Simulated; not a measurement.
# Si2CeCo2, PBE: a self-consistent calculation at fixed positions

Program: an electronic-structure code (development build), plane waves with its own PAW datasets. The cell matches entry 1540263 of the Crystallography Open Database, at 0.971 times its volume per atom.

## Input

Lengths are in Å, energies in eV and positions fractional. Keys for the starting density, mixing and convergence are left out.

```yaml
crystal:
  lattice:
    - [-1.96074728, 1.96074728, 4.84245161]
    - [1.96074728, -1.96074728, 4.84245161]
    - [1.96074728, 1.96074728, -4.84245161]
  atoms:
    - { symbol: Si, position: [0.377, 0.377, 0.0] }
    - { symbol: Si, position: [0.623, 0.623, 0.0] }
    - { symbol: Ce, position: [0.0, 0.0, 0.0], spin: 1.0 }
    - { symbol: Co, position: [0.75, 0.25, 0.5], spin: 3.0 }
    - { symbol: Co, position: [0.25, 0.75, 0.5], spin: 3.0 }
kpoints:
  mp_grid: { grid: [5, 5, 6], shift: [0.5, 0.5, 0.0] }
magnetization:
  spin_polarized: true
scf:
  occupations: { method: fermi_dirac }
hamiltonian:
  pseudopotentials: { kind: paw }
  xc: pbe
basis:
  ecutwfc: 420
```

## Result

- Free energy: -18103.3409 eV per cell, -3620.6682 eV per atom (its zero depends on the PAW datasets)
- Energy extrapolated to zero smearing: -18103.2416 eV per cell
- Valence electrons: 54
- k-points at the start of the run: 48
- Spin: collinear, with every site's spin moment under 0.01 μB

Electrons near each atom are the smooth valence density's integral over a sphere (radii in Å: Si 1.40, Ce 1.40, Co 1.39). The spheres may overlap, only waves up to 11 Å⁻¹ are summed, and the values aren't ionic charges.

| Atom | Electrons |
|---|---|
| Si 1 | 3.86 |
| Si 2 | 3.86 |
| Ce 3 | 9.46 |
| Co 4 | 17.05 |
| Co 5 | 17.05 |

Long-wave Fourier components of the smooth valence density, as its integral over the cell times exp(-iG·r), in electrons:

| h k l | d, Å | Re | Im |
|---|---|---|---|
| 1 1 -1 | 4.843 | -21.8 | 0.00 |
| 0 1 0 | 3.635 | 3.62 | 0.00 |
| 0 1 -1 | 3.635 | 3.62 | 0.00 |
| 1 0 0 | 3.635 | 3.62 | 0.00 |
| 1 0 -1 | 3.635 | 3.62 | 0.00 |
| 0 0 1 | 2.773 | -18.6 | 0.00 |
| 1 -1 0 | 2.773 | -18.6 | 0.00 |
| 1 2 -2 | 2.492 | 3.81 | 0.00 |
| 1 2 -1 | 2.492 | 3.81 | 0.00 |
| 2 1 -2 | 2.492 | 3.81 | 0.00 |
| 2 1 -1 | 2.492 | 3.81 | 0.00 |
| 2 2 -2 | 2.421 | 23.9 | 0.00 |
| 0 2 -1 | 2.406 | 24.8 | 0.00 |
| 1 1 0 | 2.406 | 24.8 | 0.00 |

This state isn't known to be the ground state. An open f shell has many self-consistent states, and a run often ends in a higher one.
